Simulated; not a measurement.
# KRh3B, PBE: a self-consistent calculation at fixed positions

Program: an electronic-structure code (development build), plane waves with its own PAW datasets. The cell is a known structure type with other elements put in, then strained and with its atoms displaced. It was generated, and needn't be a real material.

## Input

Lengths are in Å, energies in eV and positions fractional. Keys for the starting density, mixing and convergence are left out.

```yaml
crystal:
  lattice:
    - [4.430984, -0.069839, 0.031769]
    - [-0.069839, 4.268926, 0.003537]
    - [0.031769, 0.003537, 4.544592]
  atoms:
    - { symbol: K, position: [0.006705, 0.000296, 0.000508] }
    - { symbol: Rh, position: [0.011003, 0.505481, 0.511566] }
    - { symbol: Rh, position: [0.490684, 0.001132, 0.501883] }
    - { symbol: Rh, position: [0.51335, 0.504185, 0.9899] }
    - { symbol: B, position: [0.503702, 0.510996, 0.510493] }
kpoints:
  mp_grid: { grid: [4, 4, 4], shift: [0.5, 0.0, 0.5] }
magnetization:
  spin_polarized: false
scf:
  occupations: { method: fermi_dirac, width: 0.031 }
  lower_state_search: "off"
hamiltonian:
  pseudopotentials: { kind: paw }
  xc: pbe
basis:
  ecutwfc: 420
```

## Result

- Free energy: -20900.4425 eV per cell, -4180.0885 eV per atom (its zero depends on the PAW datasets)
- Energy extrapolated to zero smearing: -20900.4329 eV per cell
- Valence electrons: 63
- k-points at the start of the run: 32
- Spin: not polarised

Electrons near each atom are the smooth valence density's integral over a sphere (radii in Å: K 1.40, Rh 1.40, B 1.15). The spheres may overlap, only waves up to 11 Å⁻¹ are summed, and the values aren't ionic charges.

| Atom | Electrons |
|---|---|
| K 1 | 8.03 |
| Rh 2 | 16.07 |
| Rh 3 | 16.15 |
| Rh 4 | 16.03 |
| B 5 | 3.00 |

Long-wave Fourier components of the smooth valence density, as its integral over the cell times exp(-iG·r), in electrons:

| h k l | d, Å | Re | Im |
|---|---|---|---|
| 0 0 1 | 4.544 | -9.03 | 2.17 |
| 1 0 0 | 4.429 | -8.91 | -0.84 |
| 0 1 0 | 4.267 | -8.78 | 0.85 |
| 1 0 1 | 3.195 | -4.36 | 1.95 |
| 1 0 -1 | 3.149 | -4.34 | 2.26 |
| 1 -1 0 | 3.123 | -4.38 | -1.09 |
| 0 1 1 | 3.114 | -4.46 | -1.63 |
| 0 1 -1 | 3.108 | -4.35 | 1.37 |
| 1 1 0 | 3.025 | -4.33 | -0.97 |
| 1 -1 1 | 2.584 | 31.1 | -0.61 |
| 1 -1 -1 | 2.564 | 30.8 | -0.35 |
| 1 1 1 | 2.531 | 30.3 | -1.69 |
| 1 1 -1 | 2.505 | 30.0 | -1.42 |
| 0 0 2 | 2.272 | 28.1 | -0.42 |

This state isn't known to be the ground state.
